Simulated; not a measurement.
# Ag4Ta2Se8K2, PBE: a self-consistent calculation at fixed positions

Program: an electronic-structure code (development build), plane waves with its own PAW datasets. The cell is a slab in vacuum. It was generated, and needn't be a real material.

## Input

Lengths are in Å, energies in eV and positions fractional. Keys for the starting density, mixing and convergence are left out.

```yaml
crystal:
  lattice:
    - [7.728844, 0.0, 0.0]
    - [0.206912, -9.910492, 0.0]
    - [0.0, 0.0, 14.835827]
  atoms:
    - { symbol: Ag, position: [0.764173, 0.301418, 0.252109] }
    - { symbol: Ag, position: [0.256405, 0.920899, 0.332258] }
    - { symbol: Ta, position: [0.736865, 0.234814, 0.058978] }
    - { symbol: Ta, position: [0.24292, 0.84705, 0.148987] }
    - { symbol: Se, position: [0.734393, 0.469425, 0.104858] }
    - { symbol: Se, position: [0.237061, 0.668225, 0.266336] }
    - { symbol: K, position: [0.771953, 0.722755, 0.247604] }
    - { symbol: K, position: [0.260724, 0.4123, 0.121538] }
    - { symbol: Se, position: [0.738737, 0.05884, 0.181626] }
    - { symbol: Se, position: [0.262115, 0.064599, 0.185329] }
    - { symbol: Ag, position: [0.997538, 0.041066, 0.080808] }
    - { symbol: Ag, position: [0.49894, 0.035286, 0.086321] }
    - { symbol: Se, position: [0.995822, 0.337184, 0.335503] }
    - { symbol: Se, position: [0.995127, 0.797158, 0.049245] }
    - { symbol: Se, position: [0.482342, 0.349604, 0.343813] }
    - { symbol: Se, position: [0.52435, 0.805067, 0.039529] }
kpoints:
  mp_grid: { grid: [3, 2, 1], shift: [0.5, 0.5, 0.0] }
magnetization:
  spin_polarized: false
scf:
  occupations: { method: fermi_dirac }
  lower_state_search: "off"
hamiltonian:
  pseudopotentials: { kind: paw }
  xc: pbe
basis:
  ecutwfc: 420
```

## Result

- Free energy: -97052.7650 eV per cell, -6065.7978 eV per atom (its zero depends on the PAW datasets)
- Energy extrapolated to zero smearing: -97052.6042 eV per cell
- Valence electrons: 248
- k-points at the start of the run: 3
- Spin: not polarised

Electrons near each atom are the smooth valence density's integral over a sphere (radii in Å: Ag 1.40, Ta 1.40, Se 1.40, K 1.40). The spheres may overlap, only waves up to 11 Å⁻¹ are summed, and the values aren't ionic charges.

| Atom | Electrons |
|---|---|
| Ag 1 | 18.29 |
| Ag 2 | 17.93 |
| Ta 3 | 11.04 |
| Ta 4 | 11.41 |
| Se 5 | 15.03 |
| Se 6 | 14.98 |
| K 7 | 7.79 |
| K 8 | 7.79 |
| Se 9 | 15.23 |
| Se 10 | 15.50 |
| Ag 11 | 18.27 |
| Ag 12 | 18.47 |
| Se 13 | 14.97 |
| Se 14 | 15.06 |
| Se 15 | 14.70 |
| Se 16 | 14.98 |

Long-wave Fourier components of the smooth valence density, as its integral over the cell times exp(-iG·r), in electrons:

| h k l | d, Å | Re | Im |
|---|---|---|---|
| 0 0 1 | 14.836 | 85.2 | -172 |
| 0 1 0 | 9.911 | 43.3 | -13.2 |
| 0 1 1 | 8.241 | 23.1 | -8.51 |
| 0 1 -1 | 8.241 | 59.1 | 36.1 |
| 1 0 0 | 7.727 | -1.22 | 1.40 |
| 0 0 2 | 7.418 | -30.0 | -63.9 |
| 1 0 1 | 6.853 | -8.39 | 22.6 |
| 1 0 -1 | 6.853 | 4.58 | 24.4 |
| 1 1 0 | 6.156 | 42.2 | -23.5 |
| 1 -1 0 | 6.033 | -45.3 | -27.3 |
| 0 1 2 | 5.939 | 21.0 | -24.8 |
| 0 1 -2 | 5.939 | 7.24 | 60.5 |
| 1 1 1 | 5.686 | -11.9 | -34.3 |
| 1 1 -1 | 5.686 | 24.6 | 33.0 |

This state isn't known to be the ground state.
